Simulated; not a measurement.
# TiO3La, PBE +U: a self-consistent calculation at fixed positions

Program: an electronic-structure code (development build), plane waves with its own PAW datasets. The cell is a known structure type with other elements put in, at an estimated volume. It was generated, and needn't be a real material.

## Input

Lengths are in Å, energies in eV and positions fractional. Keys for the starting density, mixing and convergence are left out.

```yaml
crystal:
  lattice:
    - [4.10583056, 0.0, 0.0]
    - [0.0, 4.10583056, 0.0]
    - [0.0, 0.0, 4.10583056]
  symmetry: { detect: false, time_reversal: true }
  atoms:
    - { symbol: Ti, position: [0.0, 0.0, 0.0], spin: 1.0 }
    - { symbol: O, position: [0.5, 0.0, 0.0] }
    - { symbol: O, position: [0.0, 0.5, 0.0] }
    - { symbol: O, position: [0.0, 0.0, 0.5] }
    - { symbol: La, position: [0.5, 0.5, 0.5] }
kpoints:
  mp_grid: { grid: [5, 5, 5], shift: [0.0, 0.0, 0.0] }
magnetization:
  spin_polarized: true
scf:
  occupations: { method: gaussian, width: 0.0287 }
hamiltonian:
  pseudopotentials: { kind: paw }
  xc: pbe
  hubbard:
    projectors: all-electron-ortho-atomic
    sites: [{ species: Ti, l: d, u_eff: 5.17 }]
basis:
  ecutwfc: 420
```

## Result

- Free energy: -10456.3396 eV per cell, -2091.2679 eV per atom (its zero depends on the PAW datasets)
- Energy extrapolated to zero smearing: -10456.3396 eV per cell
- Valence electrons: 41
- k-points at the start of the run: 63
- Spin: collinear
- Total spin moment of the cell: about 1.0 μB

Electrons near each atom are the smooth valence density's integral over a sphere (radii in Å: Ti 1.40, O 0.95, La 1.40). The spheres may overlap, only waves up to 11 Å⁻¹ are summed, and the values aren't ionic charges. The spin moments are the program's own, from other spheres that don't overlap.

| Atom | Electrons | Spin moment, μB |
|---|---|---|
| Ti 1 | 11.40 | 0.71 |
| O 2 | 5.69 | -0.01 |
| O 3 | 5.68 | 0.01 |
| O 4 | 5.69 | -0.01 |
| La 5 | 8.00 | 0.03 |

Eigenvalues of the Hubbard occupation matrices (spin up; spin down):

- Ti 1 3d: 0.09 0.10 0.21 0.22 0.97; 0.07 0.08 0.09 0.20 0.20

Long-wave Fourier components of the smooth valence density, as the integral over the cell of the density times exp(-iG·r), in electrons:

| h k l | d, Å | Re | Im |
|---|---|---|---|
| 0 0 1 | 4.106 | 8.07 | 0.00 |
| 0 1 0 | 4.106 | 7.99 | 0.00 |
| 1 0 0 | 4.106 | 8.07 | 0.00 |
| 0 1 1 | 2.903 | 6.31 | 0.00 |
| 0 1 -1 | 2.903 | 6.31 | 0.00 |
| 1 0 1 | 2.903 | 6.45 | 0.00 |
| 1 0 -1 | 2.903 | 6.23 | 0.00 |
| 1 1 0 | 2.903 | 6.31 | 0.00 |
| 1 -1 0 | 2.903 | 6.31 | 0.00 |
| 1 1 1 | 2.370 | -7.76 | 0.00 |
| 1 1 -1 | 2.370 | -7.88 | 0.00 |
| 1 -1 1 | 2.370 | -7.76 | 0.00 |
| 1 -1 -1 | 2.370 | -7.87 | 0.00 |
| 0 0 2 | 2.053 | 16.0 | 0.00 |

This state isn't known to be the ground state.
